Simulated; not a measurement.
# C2F2Co4H8, a composed functional: a self-consistent calculation at fixed positions

Program: an electronic-structure code (development build), plane waves with its own PAW datasets. The cell is a known structure type with other elements put in, at an estimated volume. It was generated, and needn't be a real material.

## Input

Lengths are in Å, energies in eV and positions fractional. Keys for the starting density, mixing and convergence are left out.

```yaml
crystal:
  lattice:
    - [5.880019, 0.0, 0.0]
    - [0.0, 5.880019, 0.0]
    - [0.0, 0.0, 4.894303]
  atoms:
    - { symbol: C, position: [0.0, 0.5, 0.333] }
    - { symbol: C, position: [0.5, 0.0, 0.667] }
    - { symbol: F, position: [0.0, 0.5, 0.5968] }
    - { symbol: F, position: [0.5, 0.0, 0.4032] }
    - { symbol: Co, position: [0.1439, 0.6439, 0.1832] }
    - { symbol: Co, position: [0.6439, 0.8561, 0.8168] }
    - { symbol: Co, position: [0.8561, 0.3561, 0.1832] }
    - { symbol: Co, position: [0.3561, 0.1439, 0.8168] }
    - { symbol: H, position: [0.2522, 0.7522, 0.2839] }
    - { symbol: H, position: [0.7522, 0.7478, 0.7161] }
    - { symbol: H, position: [0.7478, 0.2478, 0.2839] }
    - { symbol: H, position: [0.2478, 0.2522, 0.7161] }
    - { symbol: H, position: [0.1365, 0.6365, 0.9724] }
    - { symbol: H, position: [0.6365, 0.8635, 0.0276] }
    - { symbol: H, position: [0.8635, 0.3635, 0.9724] }
    - { symbol: H, position: [0.3635, 0.1365, 0.0276] }
kpoints:
  mp_grid: { grid: [3, 3, 4], shift: [0.0, 0.0, 0.5] }
magnetization:
  spin_polarized: false
scf:
  occupations: { method: cold, width: 0.0169 }
  lower_state_search: "off"
hamiltonian:
  pseudopotentials: { kind: paw }
  xc: { exchange: r2scan, correlation: pbe }
basis:
  ecutwfc: 500
```

## Result

- Free energy: -22717.8515 eV per cell, -1419.8657 eV per atom (its zero depends on the PAW datasets)
- Energy extrapolated to zero smearing: -22717.8515 eV per cell
- Valence electrons: 98
- k-points at the start of the run: 6
- Spin: not polarised

Electrons near each atom are the smooth valence density's integral over a sphere (radii in Å: C 1.06, F 0.96, Co 1.39, H 0.66). The spheres may overlap, only waves up to 11 Å⁻¹ are summed, and the values aren't ionic charges.

| Atom | Electrons |
|---|---|
| C 1 | 6.91 |
| C 2 | 6.91 |
| F 3 | 6.91 |
| F 4 | 6.91 |
| Co 5 | 18.91 |
| Co 6 | 18.91 |
| Co 7 | 18.91 |
| Co 8 | 18.91 |
| H 9 | 1.50 |
| H 10 | 1.50 |
| H 11 | 1.50 |
| H 12 | 1.50 |
| H 13 | 1.44 |
| H 14 | 1.44 |
| H 15 | 1.44 |
| H 16 | 1.44 |

Long-wave Fourier components of the smooth valence density, as its integral over the cell times exp(-iG·r), in electrons:

| h k l | d, Å | Re | Im |
|---|---|---|---|
| 0 0 1 | 4.894 | 13.7 | 0.00 |
| 1 1 0 | 4.158 | -41.3 | 0.00 |
| 1 -1 0 | 4.158 | -41.3 | 0.00 |
| 0 1 1 | 3.762 | 0.00 | 29.2 |
| 0 1 -1 | 3.762 | 0.00 | -29.2 |
| 1 0 1 | 3.762 | 0.00 | -29.2 |
| 1 0 -1 | 3.762 | 0.00 | 29.2 |
| 1 1 1 | 3.169 | 1.79 | -31.8 |
| 1 1 -1 | 3.169 | 1.79 | 31.8 |
| 1 -1 1 | 3.169 | 1.79 | 31.8 |
| 1 -1 -1 | 3.169 | 1.79 | -31.8 |
| 0 2 0 | 2.940 | 0.40 | 0.00 |
| 2 0 0 | 2.940 | 0.40 | 0.00 |
| 1 2 0 | 2.630 | -37.6 | 0.00 |

This state isn't known to be the ground state.
